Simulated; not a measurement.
# Nd2S6Ho2, r2SCAN: a self-consistent calculation at fixed positions

Program: an electronic-structure code (development build), plane waves with its own PAW datasets. The cell is a known structure type with other elements put in, at an estimated volume. It was generated, and needn't be a real material.

## Input

Lengths are in Å, energies in eV and positions fractional. Keys for the starting density, mixing and convergence are left out.

```yaml
crystal:
  lattice:
    - [3.95503747, 0.0, 0.0]
    - [1.97751823, -6.36628157, 0.0]
    - [0.0, 0.0, -9.58974088]
  atoms:
    - { symbol: Nd, position: [0.0, 0.0, 0.0] }
    - { symbol: Nd, position: [0.0, 0.0, 0.5] }
    - { symbol: S, position: [0.3585, 0.283, 0.9389] }
    - { symbol: S, position: [0.6415, 0.717, 0.4389] }
    - { symbol: S, position: [0.6415, 0.717, 0.0611] }
    - { symbol: S, position: [0.3585, 0.283, 0.5611] }
    - { symbol: S, position: [0.0835, 0.833, 0.75] }
    - { symbol: S, position: [0.9165, 0.167, 0.25] }
    - { symbol: Ho, position: [0.74651, 0.50698, 0.75] }
    - { symbol: Ho, position: [0.25349, 0.49302, 0.25] }
kpoints:
  mp_grid: { grid: [5, 3, 2], shift: [0.5, 0.0, 0.5] }
magnetization:
  spin_polarized: true
scf:
  occupations: { method: gaussian, width: 0.0476 }
hamiltonian:
  pseudopotentials: { kind: paw }
  xc: r2scan
basis:
  ecutwfc: 500
```

## Result

- Free energy: -42811.4253 eV per cell, -4281.1425 eV per atom (its zero depends on the PAW datasets)
- Energy extrapolated to zero smearing: -42811.4253 eV per cell
- Valence electrons: 106
- k-points at the start of the run: 15 (the crystal's symmetry wasn't imposed)
- Spin: collinear
- Total spin moment of the cell: about 2.0 μB

Electrons near each atom are the smooth valence density's integral over a sphere (radii in Å: Nd 1.40, S 1.32, Ho 1.40). The spheres may overlap, only waves up to 11 Å⁻¹ are summed, and the values aren't ionic charges. The spin moments are the program's own, from other spheres that don't overlap.

| Atom | Electrons | Spin moment, μB |
|---|---|---|
| Nd 1 | 11.61 | -2.97 |
| Nd 2 | 11.61 | -2.97 |
| S 3 | 5.38 | 0.04 |
| S 4 | 5.38 | 0.04 |
| S 5 | 5.38 | 0.04 |
| S 6 | 5.38 | 0.04 |
| S 7 | 5.49 | 0.04 |
| S 8 | 5.49 | 0.04 |
| Ho 9 | 18.51 | 3.93 |
| Ho 10 | 18.51 | 3.93 |

Long-wave Fourier components of the smooth valence density, as its integral over the cell times exp(-iG·r), in electrons:

| h k l | d, Å | Re | Im |
|---|---|---|---|
| 0 1 0 | 6.366 | -13.0 | 0.00 |
| 0 1 1 | 5.304 | -2.86 | 0.00 |
| 0 1 -1 | 5.304 | 2.86 | 0.00 |
| 0 0 2 | 4.795 | -9.99 | 0.00 |
| 0 1 2 | 3.830 | 41.5 | 0.00 |
| 0 1 -2 | 3.830 | 41.5 | 0.00 |
| 1 0 0 | 3.777 | 13.0 | 0.00 |
| 1 1 0 | 3.777 | 13.0 | 0.00 |
| 1 0 1 | 3.514 | -21.9 | 0.00 |
| 1 0 -1 | 3.514 | 21.9 | 0.00 |
| 1 1 1 | 3.514 | 21.9 | 0.00 |
| 1 1 -1 | 3.514 | -21.9 | 0.00 |
| 0 2 0 | 3.183 | 27.9 | 0.00 |
| 0 2 1 | 3.021 | -3.96 | 0.00 |

This state isn't known to be the ground state. An open f shell has many self-consistent states, and a run often ends in a higher one.
